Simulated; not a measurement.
# Ga4Si2Mn6Ho6, PBE: a self-consistent calculation at fixed positions

Program: an electronic-structure code (development build), plane waves with its own PAW datasets. The cell is strained, with displaced atoms. It was generated, and needn't be a real material.

## Input

Lengths are in Å, energies in eV and positions fractional. Keys for the starting density, mixing and convergence are left out.

```yaml
crystal:
  lattice:
    - [3.518406, 6.033786, -0.066471]
    - [-3.509036, 6.028376, 0.075377]
    - [-0.173183, 0.006278, 8.292456]
  atoms:
    - { symbol: Ga, position: [0.331721, 0.359452, 0.982614] }
    - { symbol: Ga, position: [0.331407, 0.324617, 0.488794] }
    - { symbol: Ga, position: [0.683687, 0.641412, 0.004183] }
    - { symbol: Ga, position: [0.681518, 0.676701, 0.500009] }
    - { symbol: Si, position: [0.0351, 0.96768, 0.250624] }
    - { symbol: Si, position: [0.019309, 0.984305, 0.74954] }
    - { symbol: Mn, position: [0.241824, 0.76414, 0.00875] }
    - { symbol: Mn, position: [0.249389, 0.783154, 0.496349] }
    - { symbol: Mn, position: [0.790743, 0.979246, 0.010316] }
    - { symbol: Mn, position: [0.752951, 0.033608, 0.49074] }
    - { symbol: Mn, position: [0.008268, 0.227771, 0.00731] }
    - { symbol: Mn, position: [0.996456, 0.220215, 0.518383] }
    - { symbol: Ho, position: [0.5811, 0.409021, 0.243558] }
    - { symbol: Ho, position: [0.564054, 0.426351, 0.73998] }
    - { symbol: Ho, position: [0.414266, 0.029883, 0.244645] }
    - { symbol: Ho, position: [0.46027, 0.996287, 0.732137] }
    - { symbol: Ho, position: [0.015927, 0.574711, 0.264706] }
    - { symbol: Ho, position: [0.014008, 0.56061, 0.759378] }
kpoints:
  mp_grid: { grid: [3, 3, 2], shift: [0.5, 0.5, 0.5] }
magnetization:
  spin_polarized: false
scf:
  occupations: { method: fermi_dirac }
  lower_state_search: "off"
hamiltonian:
  pseudopotentials: { kind: paw }
  xc: pbe
basis:
  ecutwfc: 420
```

## Result

- Free energy: -107697.8134 eV per cell, -5983.2119 eV per atom (its zero depends on the PAW datasets)
- Energy extrapolated to zero smearing: -107695.5946 eV per cell
- Valence electrons: 276
- k-points at the start of the run: 9
- Spin: not polarised

Electrons near each atom are the smooth valence density's integral over a sphere (radii in Å: Ga 1.40, Si 1.40, Mn 1.40, Ho 1.40). The spheres may overlap, only waves up to 11 Å⁻¹ are summed, and the values aren't ionic charges.

| Atom | Electrons |
|---|---|
| Ga 1 | 12.27 |
| Ga 2 | 12.30 |
| Ga 3 | 12.15 |
| Ga 4 | 12.16 |
| Si 5 | 3.44 |
| Si 6 | 3.28 |
| Mn 7 | 14.37 |
| Mn 8 | 14.34 |
| Mn 9 | 14.25 |
| Mn 10 | 14.34 |
| Mn 11 | 14.27 |
| Mn 12 | 14.33 |
| Ho 13 | 18.98 |
| Ho 14 | 18.99 |
| Ho 15 | 19.01 |
| Ho 16 | 19.01 |
| Ho 17 | 19.03 |
| Ho 18 | 19.03 |

Long-wave Fourier components of the smooth valence density, as its integral over the cell times exp(-iG·r), in electrons:

| h k l | d, Å | Re | Im |
|---|---|---|---|
| 0 0 1 | 8.287 | -2.65 | -1.81 |
| 1 0 0 | 6.073 | -13.8 | -2.21 |
| 0 1 0 | 6.065 | -13.4 | -6.12 |
| 1 1 0 | 6.031 | -12.1 | 6.88 |
| 1 0 -1 | 4.982 | 7.38 | 0.91 |
| 0 1 1 | 4.981 | -7.99 | 0.96 |
| 1 1 1 | 4.880 | 4.73 | -0.34 |
| 1 1 -1 | 4.873 | 1.08 | 3.94 |
| 1 0 1 | 4.820 | 2.75 | -3.06 |
| 0 1 -1 | 4.812 | -5.24 | 7.12 |
| 0 0 2 | 4.144 | 14.1 | -4.83 |
| 1 -1 0 | 3.511 | -11.6 | -10.2 |
| 2 1 0 | 3.492 | -8.15 | 5.67 |
| 1 2 0 | 3.487 | -5.83 | -12.4 |

This state isn't known to be the ground state.
